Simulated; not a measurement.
# Ba2Zn2S2C2, r2SCAN: a self-consistent calculation at fixed positions

Program: an electronic-structure code (development build), plane waves with its own PAW datasets. The cell is a known structure type with other elements put in, at an estimated volume. It was generated, and needn't be a real material.

## Input

Lengths are in Å, energies in eV and positions fractional. Keys for the starting density, mixing and convergence are left out.

```yaml
crystal:
  lattice:
    - [4.007727, 0.0, 0.0]
    - [2.003864, -6.501392, 0.0]
    - [0.0, 0.0, -6.188261]
  atoms:
    - { symbol: Ba, position: [0.39205, 0.2159, 0.75] }
    - { symbol: Ba, position: [0.60795, 0.7841, 0.25] }
    - { symbol: Zn, position: [0.09778, 0.80444, 0.75] }
    - { symbol: Zn, position: [0.90222, 0.19556, 0.25] }
    - { symbol: S, position: [0.69394, 0.61212, 0.75] }
    - { symbol: S, position: [0.30606, 0.38788, 0.25] }
    - { symbol: C, position: [0.0, 0.0, 0.0] }
    - { symbol: C, position: [0.0, 0.0, 0.5] }
kpoints:
  mp_grid: { grid: [5, 3, 3], shift: [0.5, 0.5, 0.0] }
magnetization:
  spin_polarized: false
scf:
  occupations: { method: fermi_dirac, width: 0.0534 }
  lower_state_search: "off"
hamiltonian:
  pseudopotentials: { kind: paw }
  xc: r2scan
basis:
  ecutwfc: 500
```

## Result

- Free energy: -20896.0449 eV per cell, -2612.0056 eV per atom (its zero depends on the PAW datasets)
- Energy extrapolated to zero smearing: -20895.9955 eV per cell
- Valence electrons: 64
- k-points at the start of the run: 16
- Spin: not polarised

Electrons near each atom are the smooth valence density's integral over a sphere (radii in Å: Ba 1.40, Zn 1.40, S 1.32, C 1.06). The spheres may overlap, only waves up to 11 Å⁻¹ are summed, and the values aren't ionic charges.

| Atom | Electrons |
|---|---|
| Ba 1 | 7.42 |
| Ba 2 | 7.42 |
| Zn 3 | 11.73 |
| Zn 4 | 11.73 |
| S 5 | 5.36 |
| S 6 | 5.36 |
| C 7 | 3.52 |
| C 8 | 3.52 |

Long-wave Fourier components of the smooth valence density, as its integral over the cell times exp(-iG·r), in electrons:

| h k l | d, Å | Re | Im |
|---|---|---|---|
| 0 1 0 | 6.501 | 10.0 | 0.00 |
| 0 1 1 | 4.482 | -12.8 | 0.00 |
| 0 1 -1 | 4.482 | 12.8 | 0.00 |
| 1 0 0 | 3.830 | 11.0 | 0.00 |
| 1 1 0 | 3.830 | 11.0 | 0.00 |
| 1 0 1 | 3.257 | 9.30 | 0.00 |
| 1 0 -1 | 3.257 | -9.30 | 0.00 |
| 1 1 1 | 3.257 | -9.30 | 0.00 |
| 1 1 -1 | 3.257 | 9.30 | 0.00 |
| 0 2 0 | 3.251 | -14.6 | 0.00 |
| 0 0 2 | 3.094 | -24.6 | 0.00 |
| 1 2 0 | 2.943 | 7.65 | 0.00 |
| 1 -1 0 | 2.943 | 7.65 | 0.00 |
| 0 2 1 | 2.878 | -3.01 | 0.00 |

This state isn't known to be the ground state.
